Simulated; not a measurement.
# Sr2MoMgO6, PBE +U: a self-consistent calculation at fixed positions

Program: an electronic-structure code (development build), plane waves with its own PAW datasets. The cell is strained, with displaced atoms. It was generated, and needn't be a real material.

## Input

Lengths are in Å, energies in eV and positions fractional. Keys for the starting density, mixing and convergence are left out.

```yaml
crystal:
  lattice:
    - [-0.00259, 5.606394, 0.003233]
    - [5.608649, -0.002963, 0.005562]
    - [2.797144, 2.798772, -3.973861]
  atoms:
    - { symbol: Sr, position: [0.285821, 0.79012, 0.450307] }
    - { symbol: Sr, position: [0.772447, 0.230791, 0.511151] }
    - { symbol: Mo, position: [0.032205, 0.029474, 0.963917] }
    - { symbol: Mg, position: [0.489106, 0.506118, 0.986771] }
    - { symbol: O, position: [0.227591, 0.218278, 0.537455] }
    - { symbol: O, position: [0.767088, 0.786087, 0.472096] }
    - { symbol: O, position: [0.216174, 0.251662, 0.03988] }
    - { symbol: O, position: [0.729186, 0.706647, 0.021023] }
    - { symbol: O, position: [0.26789, 0.776012, 0.995898] }
    - { symbol: O, position: [0.716653, 0.20462, 0.039183] }
kpoints:
  mp_grid: { grid: [4, 4, 5], shift: [0.5, 0.5, 0.5] }
magnetization:
  spin_polarized: true
scf:
  occupations: { method: methfessel_paxton, width: 0.0506 }
hamiltonian:
  pseudopotentials: { kind: paw }
  xc: pbe
  hubbard:
    projectors: all-electron-ortho-atomic
    sites:
      - { species: Mo, l: d, u_eff: 1.03 }
      - { species: O, l: p, u_eff: 0.0 }
    v: [{ species: [Mo, O], l: [d, p], v: 0.87, r_cut: 2.045 }]
basis:
  ecutwfc: 420
```

## Result

- Free energy: -17382.9282 eV per cell, -1738.2928 eV per atom (its zero depends on the PAW datasets)
- Energy extrapolated to zero smearing: -17382.9282 eV per cell
- Valence electrons: 80
- k-points at the start of the run: 40
- Spin: collinear, with every site's spin moment under 0.01 μB

Electrons near each atom are the smooth valence density's integral over a sphere (radii in Å: Sr 1.40, Mo 1.40, Mg 1.40, O 0.95). The spheres may overlap, only waves up to 11 Å⁻¹ are summed, and the values aren't ionic charges.

| Atom | Electrons |
|---|---|
| Sr 1 | 8.09 |
| Sr 2 | 8.06 |
| Mo 3 | 13.77 |
| Mg 4 | 10.23 |
| O 5 | 5.86 |
| O 6 | 5.70 |
| O 7 | 5.75 |
| O 8 | 5.66 |
| O 9 | 5.72 |
| O 10 | 5.70 |

Long-wave Fourier components of the smooth valence density, as its integral over the cell times exp(-iG·r), in electrons:

| h k l | d, Å | Re | Im |
|---|---|---|---|
| 0 1 0 | 4.590 | 7.49 | -1.54 |
| 1 0 0 | 4.586 | 1.24 | -2.20 |
| 1 0 1 | 4.580 | 0.44 | -0.89 |
| 0 1 1 | 4.579 | 0.71 | 0.06 |
| 0 0 1 | 3.978 | 15.5 | -1.51 |
| 1 -1 0 | 3.967 | 15.5 | 2.95 |
| 1 1 1 | 3.963 | 15.1 | -0.52 |
| 1 1 0 | 2.812 | 13.0 | -6.29 |
| 1 -1 1 | 2.810 | 13.5 | 2.55 |
| 1 -1 -1 | 2.808 | 13.0 | -2.99 |
| 0 2 1 | 2.804 | 14.2 | -2.25 |
| 1 1 2 | 2.804 | 13.7 | 1.99 |
| 2 0 1 | 2.803 | 13.4 | -2.99 |
| 0 1 -1 | 2.400 | -4.63 | -0.97 |

This state isn't known to be the ground state.
